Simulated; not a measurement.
# LaHg3, r2SCAN: a self-consistent calculation at fixed positions

Program: an electronic-structure code (development build), plane waves with its own PAW datasets. The cell is a known structure type with other elements put in, at an estimated volume, with no exact symmetry. It was generated, and needn't be a real material.

## Input

Lengths are in Å, energies in eV and positions fractional. Keys for the starting density, mixing and convergence are left out.

```yaml
crystal:
  lattice:
    - [4.62426556, 0.05591926, -0.0307825]
    - [0.05591926, 4.61499795, -0.0977748]
    - [-0.0307825, -0.0977748, 4.66834032]
  atoms:
    - { symbol: La, position: [0.939098, 0.983179, 0.96298] }
    - { symbol: Hg, position: [0.049671, 0.446884, 0.543358] }
    - { symbol: Hg, position: [0.472824, 0.972756, 0.437781] }
    - { symbol: Hg, position: [0.588997, 0.528506, 0.867846] }
kpoints:
  mp_grid: { grid: [4, 4, 4], shift: [0.0, 0.5, 0.0] }
magnetization:
  spin_polarized: false
scf:
  occupations: { method: fermi_dirac }
  lower_state_search: "off"
hamiltonian:
  pseudopotentials: { kind: paw }
  xc: r2scan
basis:
  ecutwfc: 500
```

## Result

- Free energy: -47748.4322 eV per cell, -11937.1081 eV per atom (its zero depends on the PAW datasets)
- Energy extrapolated to zero smearing: -47748.3825 eV per cell
- Valence electrons: 71
- k-points at the start of the run: 32
- Spin: not polarised

Electrons near each atom are the smooth valence density's integral over a sphere (radii in Å: La 1.40, Hg 1.40). The spheres may overlap, only waves up to 11 Å⁻¹ are summed, and the values aren't ionic charges.

| Atom | Electrons |
|---|---|
| La 1 | 8.32 |
| Hg 2 | 18.75 |
| Hg 3 | 18.68 |
| Hg 4 | 18.84 |

Long-wave Fourier components of the smooth valence density, as its integral over the cell times exp(-iG·r), in electrons:

| h k l | d, Å | Re | Im |
|---|---|---|---|
| 0 0 1 | 4.665 | -13.0 | 11.7 |
| 1 0 0 | 4.623 | -7.97 | 3.47 |
| 0 1 0 | 4.611 | -8.47 | 1.07 |
| 0 1 -1 | 3.350 | -4.70 | 21.7 |
| 1 0 -1 | 3.304 | 1.82 | 11.5 |
| 1 1 0 | 3.304 | -12.2 | -11.8 |
| 1 0 1 | 3.263 | -9.07 | 13.7 |
| 1 -1 0 | 3.227 | -7.25 | 4.29 |
| 0 1 1 | 3.213 | -4.39 | -12.7 |
| 1 1 -1 | 2.747 | 25.8 | -7.92 |
| 1 -1 1 | 2.680 | 30.1 | 1.71 |
| 1 1 1 | 2.648 | 32.5 | 7.67 |
| 1 -1 -1 | 2.628 | 27.4 | -18.4 |
| 0 0 2 | 2.333 | 16.3 | 12.5 |

This state isn't known to be the ground state.
